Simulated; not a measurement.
# Ti11O24, LDA +U: a self-consistent calculation at fixed positions

Program: an electronic-structure code (development build), plane waves with its own PAW datasets. The cell is a crystal's, with a point defect. It was generated, and needn't be a real material.

## Input

Lengths are in Å, energies in eV and positions fractional. Keys for the starting density, mixing and convergence are left out.

```yaml
crystal:
  lattice:
    - [4.55359885, 4.55359885, 0.0]
    - [-4.55359885, 4.55359885, 0.0]
    - [0.0, 0.0, 8.81121378]
  atoms:
    - { symbol: Ti, position: [0.0, 0.006191463, 0.337952871] }
    - { symbol: Ti, position: [0.0, 0.0, 0.666666667] }
    - { symbol: Ti, position: [0.5, 0.5, 0.0] }
    - { symbol: Ti, position: [0.5, 0.5, 0.333333333] }
    - { symbol: Ti, position: [0.5, 0.5, 0.666666667] }
    - { symbol: Ti, position: [0.494587006, 0.0, 0.171781893] }
    - { symbol: Ti, position: [0.5, 0.0, 0.5] }
    - { symbol: Ti, position: [0.494587006, 0.0, 0.828218107] }
    - { symbol: Ti, position: [0.0, 0.491163641, 0.166336491] }
    - { symbol: Ti, position: [0.0, 0.5, 0.5] }
    - { symbol: Ti, position: [0.0, 0.5, 0.833333333] }
    - { symbol: O, position: [0.32363134, 0.0, 0.0] }
    - { symbol: O, position: [0.304, 0.0, 0.333333333] }
    - { symbol: O, position: [0.304, 0.0, 0.666666667] }
    - { symbol: O, position: [0.804, 0.5, 0.0] }
    - { symbol: O, position: [0.804, 0.5, 0.333333333] }
    - { symbol: O, position: [0.804, 0.5, 0.666666667] }
    - { symbol: O, position: [0.67636866, 0.0, 0.0], spin: 1.0 }
    - { symbol: O, position: [0.696, 0.0, 0.333333333] }
    - { symbol: O, position: [0.696, 0.0, 0.666666667] }
    - { symbol: O, position: [0.196, 0.5, 0.0] }
    - { symbol: O, position: [0.196, 0.5, 0.333333333] }
    - { symbol: O, position: [0.196, 0.5, 0.666666667] }
    - { symbol: O, position: [0.5, 0.696, 0.166666667] }
    - { symbol: O, position: [0.5, 0.696, 0.5] }
    - { symbol: O, position: [0.5, 0.696, 0.833333333] }
    - { symbol: O, position: [0.0, 0.208796048, 0.17754766] }
    - { symbol: O, position: [0.0, 0.196, 0.5] }
    - { symbol: O, position: [0.0, 0.208796048, 0.82245234] }
    - { symbol: O, position: [0.5, 0.304, 0.166666667] }
    - { symbol: O, position: [0.5, 0.304, 0.5] }
    - { symbol: O, position: [0.5, 0.304, 0.833333333] }
    - { symbol: O, position: [0.0, 0.791203952, 0.17754766], spin: 1.0 }
    - { symbol: O, position: [0.0, 0.804, 0.5] }
    - { symbol: O, position: [0.0, 0.791203952, 0.82245234] }
kpoints:
  mp_grid: { grid: [3, 3, 2], shift: [0.0, 0.0, 0.0] }
magnetization:
  spin_polarized: true
scf:
  occupations: { method: fermi_dirac }
hamiltonian:
  pseudopotentials: { kind: paw }
  xc: lda
  hubbard:
    projectors: all-electron-ortho-atomic
    sites: [{ species: O, l: p, u_eff: 6.61 }]
basis:
  ecutwfc: 420
total_charge: -2
```

## Result

- Free energy: -40232.2892 eV per cell, -1149.4940 eV per atom (its zero depends on the PAW datasets)
- Energy extrapolated to zero smearing: -40232.2880 eV per cell
- Valence electrons: 278
- k-points at the start of the run: 10
- Spin: collinear

Electrons near each atom are the smooth valence density's integral over a sphere (radii in Å: Ti 1.40, O 0.95). The spheres may overlap, only waves up to 11 Å⁻¹ are summed, and the values aren't ionic charges. The spin moments are the program's own, from other spheres that don't overlap.

| Atom | Electrons | Spin moment, μB |
|---|---|---|
| Ti 1 | 12.08 | -0.02 |
| Ti 2 | 12.07 | 0.00 |
| Ti 3 | 12.01 | 0.00 |
| Ti 4 | 12.03 | 0.00 |
| Ti 5 | 12.03 | 0.00 |
| Ti 6 | 12.29 | -0.08 |
| Ti 7 | 12.04 | 0.00 |
| Ti 8 | 12.27 | -0.07 |
| Ti 9 | 12.34 | -0.02 |
| Ti 10 | 12.02 | 0.00 |
| Ti 11 | 12.32 | 0.00 |
| O 12 | 5.68 | 0.38 |
| O 13 | 5.88 | 0.01 |
| O 14 | 5.87 | 0.01 |
| O 15 | 5.85 | 0.00 |
| O 16 | 5.86 | 0.03 |
| O 17 | 5.85 | 0.00 |
| O 18 | 5.58 | 0.65 |
| O 19 | 5.86 | 0.02 |
| O 20 | 5.85 | 0.01 |
| O 21 | 5.84 | 0.02 |
| O 22 | 5.86 | 0.00 |
| O 23 | 5.85 | 0.00 |
| O 24 | 5.85 | 0.00 |
| O 25 | 5.86 | 0.00 |
| O 26 | 5.85 | 0.00 |
| O 27 | 5.75 | 0.02 |
| O 28 | 5.88 | 0.00 |
| O 29 | 5.73 | 0.01 |
| O 30 | 5.85 | 0.00 |
| O 31 | 5.86 | 0.00 |
| O 32 | 5.85 | 0.00 |
| O 33 | 5.52 | 0.78 |
| O 34 | 5.86 | 0.00 |
| O 35 | 5.74 | 0.01 |

Long-wave Fourier components of the smooth valence density, as its integral over the cell times exp(-iG·r), in electrons:

| h k l | d, Å | Re | Im |
|---|---|---|---|
| 0 0 1 | 8.811 | -13.2 | 0.37 |
| 0 1 0 | 6.440 | -12.1 | -1.12 |
| 1 0 0 | 6.440 | -11.3 | -0.71 |
| 0 1 1 | 5.199 | -12.6 | 0.03 |
| 0 1 -1 | 5.199 | -10.6 | -0.37 |
| 1 0 1 | 5.199 | -11.7 | 0.06 |
| 1 0 -1 | 5.199 | -11.7 | -0.72 |
| 1 1 0 | 4.554 | -11.9 | -1.66 |
| 1 -1 0 | 4.554 | -11.9 | 0.40 |
| 0 0 2 | 4.406 | -11.9 | 0.42 |
| 1 1 1 | 4.045 | -11.4 | -0.31 |
| 1 1 -1 | 4.045 | -9.71 | -0.66 |
| 1 -1 1 | 4.045 | -9.61 | 0.01 |
| 1 -1 -1 | 4.045 | -11.4 | -0.37 |

This state isn't known to be the ground state.
